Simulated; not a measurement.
# Ga4Ni2Tm2, PBE: a self-consistent calculation at fixed positions

Program: an electronic-structure code (development build), plane waves with its own PAW datasets. The cell is a known structure type with other elements put in, then strained and with its atoms displaced. It was generated, and needn't be a real material.

## Input

Lengths are in Å, energies in eV and positions fractional. Keys for the starting density, mixing and convergence are left out.

```yaml
crystal:
  lattice:
    - [3.932607, -0.001022, -0.060702]
    - [1.967546, -4.899121, -0.055564]
    - [0.097275, -0.033216, -6.395664]
  atoms:
    - { symbol: Ga, position: [0.299035, 0.329387, 0.933202] }
    - { symbol: Ga, position: [0.661267, 0.765639, 0.4334] }
    - { symbol: Ga, position: [0.64822, 0.737662, 0.014912] }
    - { symbol: Ga, position: [0.371347, 0.253683, 0.560465] }
    - { symbol: Ni, position: [0.763307, 0.391801, 0.753027] }
    - { symbol: Ni, position: [0.199752, 0.603473, 0.245684] }
    - { symbol: Tm, position: [0.035386, 0.837236, 0.729355] }
    - { symbol: Tm, position: [0.877064, 0.127882, 0.236906] }
kpoints:
  mp_grid: { grid: [5, 4, 3], shift: [0.5, 0.5, 0.5] }
magnetization:
  spin_polarized: false
scf:
  occupations: { method: fermi_dirac }
  lower_state_search: "off"
hamiltonian:
  pseudopotentials: { kind: paw }
  xc: pbe
basis:
  ecutwfc: 420
```

## Result

- Free energy: -52636.3726 eV per cell, -6579.5466 eV per atom (its zero depends on the PAW datasets)
- Energy extrapolated to zero smearing: -52635.9833 eV per cell
- Valence electrons: 134
- k-points at the start of the run: 30
- Spin: not polarised

Electrons near each atom are the smooth valence density's integral over a sphere (radii in Å: Ga 1.40, Ni 1.38, Tm 1.40). The spheres may overlap, only waves up to 11 Å⁻¹ are summed, and the values aren't ionic charges.

| Atom | Electrons |
|---|---|
| Ga 1 | 12.54 |
| Ga 2 | 12.51 |
| Ga 3 | 12.43 |
| Ga 4 | 12.46 |
| Ni 5 | 18.09 |
| Ni 6 | 17.95 |
| Tm 7 | 21.19 |
| Tm 8 | 21.10 |

Long-wave Fourier components of the smooth valence density, as its integral over the cell times exp(-iG·r), in electrons:

| h k l | d, Å | Re | Im |
|---|---|---|---|
| 0 0 1 | 6.393 | 0.57 | 3.22 |
| 0 1 0 | 4.898 | -6.99 | 3.53 |
| 0 1 1 | 3.908 | -3.54 | -6.16 |
| 0 1 -1 | 3.869 | -9.96 | 4.49 |
| 1 1 0 | 3.649 | 12.2 | 17.1 |
| 1 0 0 | 3.648 | 14.1 | 8.83 |
| 1 1 1 | 3.214 | 6.31 | -6.53 |
| 1 0 1 | 3.203 | -0.94 | -0.45 |
| 0 0 2 | 3.197 | -31.4 | -1.31 |
| 1 0 -1 | 3.135 | 3.77 | -0.26 |
| 1 1 -1 | 3.126 | -4.30 | -1.01 |
| 0 1 2 | 2.690 | -3.05 | -4.20 |
| 0 1 -2 | 2.664 | 2.63 | 7.06 |
| 1 2 0 | 2.512 | 6.25 | -5.65 |

This state isn't known to be the ground state.
